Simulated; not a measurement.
# NiO3Ca2, a composed functional: a self-consistent calculation at fixed positions

Program: an electronic-structure code (development build), plane waves with its own PAW datasets. The cell is a known structure type with other elements put in, then strained and with its atoms displaced. It was generated, and needn't be a real material.

## Input

Lengths are in Å, energies in eV and positions fractional. Keys for the starting density, mixing and convergence are left out.

```yaml
crystal:
  lattice:
    - [2.393849, 2.259155, -0.014626]
    - [2.3685, -2.232273, -0.010137]
    - [1.567633, 0.019109, -10.714748]
  atoms:
    - { symbol: Ni, position: [0.776148, 0.749588, 0.493152], spin: 2.0 }
    - { symbol: O, position: [0.191312, 0.135878, 0.499396] }
    - { symbol: O, position: [0.89762, 0.816956, 0.312088] }
    - { symbol: Ca, position: [0.304144, 0.306011, 0.280907] }
    - { symbol: Ca, position: [0.245643, 0.152283, 0.720408] }
    - { symbol: O, position: [0.720466, 0.721102, 0.675883] }
kpoints:
  mp_grid: { grid: [6, 6, 2], shift: [0, 0, 0] }
magnetization:
  spin_polarized: true
scf:
  occupations: { method: fermi_dirac }
hamiltonian:
  pseudopotentials: { kind: paw }
  xc: { exchange: pbe, correlation: pbe, exx: { coeff: 0.378 } }
basis:
  ecutwfc: 420
```

## Result

- Free energy: -11180.6414 eV per cell, -1863.4402 eV per atom (its zero depends on the PAW datasets)
- Energy extrapolated to zero smearing: -11180.6412 eV per cell
- Valence electrons: 56
- k-points at the start of the run: 40
- Spin: collinear
- Total spin moment of the cell: about 2.0 μB

Electrons near each atom are the smooth valence density's integral over a sphere (radii in Å: Ni 1.38, O 0.95, Ca 1.40). The spheres may overlap, only waves up to 11 Å⁻¹ are summed, and the values aren't ionic charges. The spin moments are the program's own, from other spheres that don't overlap.

| Atom | Electrons | Spin moment, μB |
|---|---|---|
| Ni 1 | 17.63 | 1.69 |
| O 2 | 5.70 | 0.13 |
| O 3 | 5.78 | 0.01 |
| Ca 4 | 8.80 | 0.00 |
| Ca 5 | 8.65 | 0.00 |
| O 6 | 5.75 | 0.00 |

Long-wave Fourier components of the smooth valence density, as its integral over the cell times exp(-iG·r), in electrons:

| h k l | d, Å | Re | Im |
|---|---|---|---|
| 0 0 1 | 10.706 | -32.1 | -0.96 |
| 0 0 2 | 5.353 | -0.66 | 0.96 |
| 0 0 3 | 3.569 | -2.60 | -0.90 |
| 1 0 0 | 3.268 | 5.21 | 5.27 |
| 0 1 0 | 3.232 | 5.64 | 8.98 |
| 1 0 1 | 3.222 | -5.40 | -12.6 |
| 0 1 1 | 3.185 | -4.01 | -9.23 |
| 1 0 -1 | 3.037 | -3.91 | -7.56 |
| 0 1 -1 | 3.011 | -3.33 | -14.2 |
| 1 0 2 | 2.930 | 3.81 | 16.8 |
| 0 1 2 | 2.900 | 0.80 | 13.1 |
| 0 0 4 | 2.677 | 23.3 | 1.96 |
| 1 0 -2 | 2.667 | 2.63 | 11.0 |
| 0 1 -2 | 2.651 | 1.01 | 12.4 |

This state isn't known to be the ground state.
